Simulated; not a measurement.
# Ca2In4P4, PBE: a self-consistent calculation at fixed positions

Program: an electronic-structure code (development build), plane waves with its own PAW datasets. The cell is strained, with displaced atoms. It was generated, and needn't be a real material.

## Input

Lengths are in Å, energies in eV and positions fractional. Keys for the starting density, mixing and convergence are left out.

```yaml
crystal:
  lattice:
    - [1.977021, 3.427847, -0.003272]
    - [-2.050015, 3.46999, 0.005792]
    - [-0.039234, 0.006296, 17.447178]
  atoms:
    - { symbol: Ca, position: [0.981287, 0.053291, 0.495414] }
    - { symbol: Ca, position: [0.003714, 0.99976, 0.996271] }
    - { symbol: In, position: [0.668858, 0.645996, 0.328442] }
    - { symbol: In, position: [0.257282, 0.382577, 0.83978] }
    - { symbol: In, position: [0.691447, 0.666745, 0.160026] }
    - { symbol: In, position: [0.335105, 0.348756, 0.671913] }
    - { symbol: P, position: [0.340591, 0.288703, 0.392113] }
    - { symbol: P, position: [0.622376, 0.704814, 0.886085] }
    - { symbol: P, position: [0.389049, 0.2992, 0.094462] }
    - { symbol: P, position: [0.633056, 0.704636, 0.597398] }
kpoints:
  mp_grid: { grid: [5, 5, 1], shift: [0.5, 0.5, 0.5] }
magnetization:
  spin_polarized: false
scf:
  occupations: { method: fermi_dirac }
  lower_state_search: "off"
hamiltonian:
  pseudopotentials: { kind: paw }
  xc: pbe
basis:
  ecutwfc: 420
```

## Result

- Free energy: -29053.0492 eV per cell, -2905.3049 eV per atom (its zero depends on the PAW datasets)
- Energy extrapolated to zero smearing: -29053.0472 eV per cell
- Valence electrons: 92
- k-points at the start of the run: 13
- Spin: not polarised

Electrons near each atom are the smooth valence density's integral over a sphere (radii in Å: Ca 1.40, In 1.40, P 1.39). The spheres may overlap, only waves up to 11 Å⁻¹ are summed, and the values aren't ionic charges.

| Atom | Electrons |
|---|---|
| Ca 1 | 8.50 |
| Ca 2 | 8.51 |
| In 3 | 11.53 |
| In 4 | 11.69 |
| In 5 | 11.52 |
| In 6 | 11.45 |
| P 7 | 4.63 |
| P 8 | 4.77 |
| P 9 | 4.64 |
| P 10 | 4.54 |

Long-wave Fourier components of the smooth valence density, as the integral over the cell of the density times exp(-iG·r), in electrons:

| h k l | d, Å | Re | Im |
|---|---|---|---|
| 0 0 1 | 17.447 | 1.51 | 0.19 |
| 0 0 2 | 8.723 | -0.64 | 1.35 |
| 0 0 3 | 5.816 | -0.05 | -0.51 |
| 0 0 4 | 4.362 | -15.9 | -0.55 |
| 0 1 0 | 3.509 | -11.3 | -0.62 |
| 0 0 5 | 3.489 | -5.11 | -0.71 |
| 1 1 0 | 3.448 | -10.2 | -1.80 |
| 1 0 0 | 3.446 | -6.03 | 0.02 |
| 0 1 1 | 3.443 | 16.6 | 1.18 |
| 0 1 -1 | 3.438 | -17.9 | 4.40 |
| 1 1 1 | 3.383 | -21.3 | 1.67 |
| 1 0 -1 | 3.383 | -20.6 | -2.87 |
| 1 1 -1 | 3.382 | 18.0 | 1.81 |
| 1 0 1 | 3.378 | 23.9 | 0.72 |

This state isn't known to be the ground state.
